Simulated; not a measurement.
# Hg2Cs4Se4, PBE: a self-consistent calculation at fixed positions

Program: an electronic-structure code (development build), plane waves with its own PAW datasets. The cell is strained, with displaced atoms. It was generated, and needn't be a real material.

## Input

Lengths are in Å, energies in eV and positions fractional. Keys for the starting density, mixing and convergence are left out.

```yaml
crystal:
  lattice:
    - [8.186971, -0.047538, -0.025938]
    - [-0.059998, 10.514309, 0.0405]
    - [-0.01493, 0.01847, 4.778233]
  atoms:
    - { symbol: Hg, position: [0.500132, 0.50671, 0.007747] }
    - { symbol: Hg, position: [0.987309, 0.998853, 0.006276] }
    - { symbol: Cs, position: [0.397639, 0.831905, 0.499134] }
    - { symbol: Cs, position: [0.605852, 0.171071, 0.495798] }
    - { symbol: Cs, position: [0.889559, 0.667674, 0.498265] }
    - { symbol: Cs, position: [0.105115, 0.336242, 0.486059] }
    - { symbol: Se, position: [0.227167, 0.598048, 0.98652] }
    - { symbol: Se, position: [0.771159, 0.408882, 0.990611] }
    - { symbol: Se, position: [0.724784, 0.903916, 0.985248] }
    - { symbol: Se, position: [0.2656, 0.095765, 0.005321] }
kpoints:
  mp_grid: { grid: [3, 2, 4], shift: [0.0, 0.0, 0.5] }
magnetization:
  spin_polarized: false
scf:
  occupations: { method: gaussian, width: 0.0227 }
  lower_state_search: "off"
hamiltonian:
  pseudopotentials: { kind: paw }
  xc: pbe
basis:
  ecutwfc: 420
```

## Result

- Free energy: -72195.1184 eV per cell, -7219.5118 eV per atom (its zero depends on the PAW datasets)
- Energy extrapolated to zero smearing: -72195.1184 eV per cell
- Valence electrons: 140
- k-points at the start of the run: 12
- Spin: not polarised

Electrons near each atom are the smooth valence density's integral over a sphere (radii in Å: Hg 1.40, Cs 1.40, Se 1.40). The spheres may overlap, only waves up to 11 Å⁻¹ are summed, and the values aren't ionic charges.

| Atom | Electrons |
|---|---|
| Hg 1 | 18.66 |
| Hg 2 | 18.69 |
| Cs 3 | 6.70 |
| Cs 4 | 6.70 |
| Cs 5 | 6.70 |
| Cs 6 | 6.70 |
| Se 7 | 15.02 |
| Se 8 | 15.02 |
| Se 9 | 15.09 |
| Se 10 | 15.00 |

Long-wave Fourier components of the smooth valence density, as its integral over the cell times exp(-iG·r), in electrons:

| h k l | d, Å | Re | Im |
|---|---|---|---|
| 0 1 0 | 10.514 | -0.46 | 1.55 |
| 1 0 0 | 8.186 | 0.03 | 1.70 |
| 1 -1 0 | 6.495 | 18.7 | 1.95 |
| 1 1 0 | 6.424 | 18.0 | -0.18 |
| 0 2 0 | 5.257 | 42.0 | -1.35 |
| 0 0 1 | 4.778 | 64.9 | 0.59 |
| 1 -2 0 | 4.447 | 38.9 | 1.24 |
| 1 2 0 | 4.400 | -37.7 | 2.56 |
| 0 1 1 | 4.362 | -1.45 | 0.59 |
| 0 1 -1 | 4.337 | 1.66 | 1.79 |
| 1 0 -1 | 4.138 | 1.76 | 0.91 |
| 1 0 1 | 4.115 | -1.04 | 0.90 |
| 2 0 0 | 4.093 | -15.5 | 0.62 |
| 1 -1 -1 | 3.867 | 32.4 | 3.59 |

This state isn't known to be the ground state.
